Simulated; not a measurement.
# Mn2O4Ag2, PBE: a self-consistent calculation at fixed positions

Program: an electronic-structure code (development build), plane waves with its own PAW datasets. The cell is a known structure type with other elements put in, then strained and with its atoms displaced. It was generated, and needn't be a real material.

## Input

Lengths are in Å, energies in eV and positions fractional. Keys for the starting density, mixing and convergence are left out.

```yaml
crystal:
  lattice:
    - [1.541021, 2.703565, -0.004265]
    - [-1.567826, 2.719041, -0.010175]
    - [0.024102, -0.034003, 12.83885]
  atoms:
    - { symbol: Mn, position: [0.979343, 0.043217, 0.000471], spin: 4.5, spin_axis: [1.0, 0.0, 0.0] }
    - { symbol: Mn, position: [0.957718, 0.917481, 0.485042], spin: 4.5, spin_axis: [-0.5, 0.86602, 0.0] }
    - { symbol: O, position: [0.232303, 0.368367, 0.076621] }
    - { symbol: O, position: [0.697166, 0.697575, 0.593114] }
    - { symbol: O, position: [0.292549, 0.299469, 0.407819] }
    - { symbol: O, position: [0.637328, 0.643313, 0.906529] }
    - { symbol: Ag, position: [0.351434, 0.301329, 0.24866] }
    - { symbol: Ag, position: [0.691527, 0.672548, 0.753423] }
kpoints:
  mp_grid: { grid: [7, 7, 2], shift: [0.5, 0.5, 0.5] }
magnetization:
  noncollinear: true
  spin_orbit: false
scf:
  occupations: { method: cold, width: 0.0465 }
hamiltonian:
  pseudopotentials: { kind: paw }
  xc: pbe
basis:
  ecutwfc: 420
```

## Result

- Free energy: -25245.8787 eV per cell, -3155.7348 eV per atom (its zero depends on the PAW datasets)
- Energy extrapolated to zero smearing: -25245.8791 eV per cell
- Valence electrons: 92
- k-points at the start of the run: 49
- Spin: spinor wavefunctions
- Total spin moment of the cell: about (0.0, 0.1, 0.0) μB

Electrons near each atom are the smooth valence density's integral over a sphere (radii in Å: Mn 1.40, O 0.95, Ag 1.40). The spheres may overlap, only waves up to 11 Å⁻¹ are summed, and the values aren't ionic charges. The spin moments are the program's own, under a smooth weight round each atom that overlaps its neighbours', so an atom can show some of a neighbour's spin and they needn't add up to the total.

| Atom | Electrons | Spin moment (x, y, z), μB |
|---|---|---|
| Mn 1 | 14.62 | 3.01, -1.70, 0.00 |
| Mn 2 | 14.55 | -2.98, 1.77, 0.00 |
| O 3 | 5.65 | 0.37, -0.21, 0.00 |
| O 4 | 5.57 | -0.23, 0.13, 0.00 |
| O 5 | 5.67 | -0.35, 0.21, 0.00 |
| O 6 | 5.63 | 0.21, -0.12, 0.00 |
| Ag 7 | 18.04 | 0.00, 0.00, 0.00 |
| Ag 8 | 18.17 | 0.01, 0.00, 0.00 |

Long-wave Fourier components of the smooth valence density, as its integral over the cell times exp(-iG·r), in electrons:

| h k l | d, Å | Re | Im |
|---|---|---|---|
| 0 0 1 | 12.839 | 0.90 | -0.82 |
| 0 0 2 | 6.419 | 2.38 | 3.40 |
| 0 0 3 | 4.279 | 0.60 | -3.43 |
| 0 0 4 | 3.210 | 35.7 | 2.09 |
| 1 1 0 | 2.711 | -8.87 | 4.35 |
| 0 1 0 | 2.708 | 0.52 | 1.54 |
| 1 0 0 | 2.686 | 3.07 | 4.14 |
| 1 1 -1 | 2.655 | -20.0 | -8.73 |
| 0 1 -1 | 2.653 | 26.2 | -4.40 |
| 1 1 1 | 2.650 | 28.9 | -9.51 |
| 0 1 1 | 2.647 | -29.4 | -9.71 |
| 1 0 1 | 2.629 | -26.8 | -2.02 |
| 1 0 -1 | 2.628 | 27.5 | -2.00 |
| 0 0 5 | 2.568 | 3.61 | -6.37 |

This state isn't known to be the ground state.
